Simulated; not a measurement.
# S5P2Hg2, BLYP: a self-consistent calculation at fixed positions

Program: an electronic-structure code (development build), plane waves with its own PAW datasets. The cell is a crystal's, with a point defect. It was generated, and needn't be a real material.

## Input

Lengths are in Å, energies in eV and positions fractional. Keys for the starting density, mixing and convergence are left out.

```yaml
crystal:
  lattice:
    - [6.424999, -0.005851, 0.088976]
    - [-3.13973, 5.598958, -0.036069]
    - [-1.885016, -1.99234, 6.760066]
  atoms:
    - { symbol: S, position: [0.100165, 0.340756, 0.193138] }
    - { symbol: S, position: [0.953524, 0.685727, 0.799466] }
    - { symbol: S, position: [0.284596, 0.2494, 0.726886] }
    - { symbol: S, position: [0.504517, 0.157367, 0.303562] }
    - { symbol: S, position: [0.513296, 0.864201, 0.702146] }
    - { symbol: P, position: [0.482163, 0.416299, 0.368146] }
    - { symbol: P, position: [0.562655, 0.536341, 0.668111] }
    - { symbol: Hg, position: [0.855941, 0.250834, 0.676115] }
    - { symbol: Hg, position: [0.111085, 0.73311, 0.339485] }
kpoints:
  mp_grid: { grid: [4, 4, 3], shift: [0.5, 0.0, 0.0] }
magnetization:
  spin_polarized: false
scf:
  occupations: { method: fermi_dirac }
  lower_state_search: "off"
hamiltonian:
  pseudopotentials: { kind: paw }
  xc: blyp
basis:
  ecutwfc: 420
```

## Result

- Free energy: -33732.7987 eV per cell, -3748.0887 eV per atom (its zero depends on the PAW datasets)
- Energy extrapolated to zero smearing: -33732.7913 eV per cell
- Valence electrons: 80
- k-points at the start of the run: 24
- Spin: not polarised

Electrons near each atom are the smooth valence density's integral over a sphere (radii in Å: S 1.32, P 1.39, Hg 1.40). The spheres may overlap, only waves up to 11 Å⁻¹ are summed, and the values aren't ionic charges.

| Atom | Electrons |
|---|---|
| S 1 | 5.20 |
| S 2 | 5.32 |
| S 3 | 5.38 |
| S 4 | 5.75 |
| S 5 | 5.27 |
| P 6 | 5.55 |
| P 7 | 5.30 |
| Hg 8 | 18.55 |
| Hg 9 | 18.46 |

Long-wave Fourier components of the smooth valence density, as its integral over the cell times exp(-iG·r), in electrons:

| h k l | d, Å | Re | Im |
|---|---|---|---|
| 0 0 1 | 6.788 | -22.8 | 6.43 |
| 1 -1 0 | 5.526 | -20.0 | -4.46 |
| 0 1 0 | 5.371 | -7.06 | -5.70 |
| 1 0 0 | 5.248 | 14.6 | -2.04 |
| 1 0 -1 | 5.104 | 19.7 | 1.63 |
| 0 1 -1 | 4.941 | -15.7 | -1.67 |
| 1 -1 -1 | 4.462 | 25.4 | 0.98 |
| 1 -1 1 | 4.128 | -6.64 | 4.94 |
| 0 1 1 | 3.733 | 17.2 | 1.61 |
| 1 0 1 | 3.589 | -21.3 | -2.20 |
| 1 0 -2 | 3.453 | -22.3 | -2.04 |
| 0 0 2 | 3.394 | -28.0 | 0.85 |
| 0 1 -2 | 3.321 | 23.7 | 5.89 |
| 1 1 -1 | 3.230 | -29.5 | -2.70 |

This state isn't known to be the ground state.
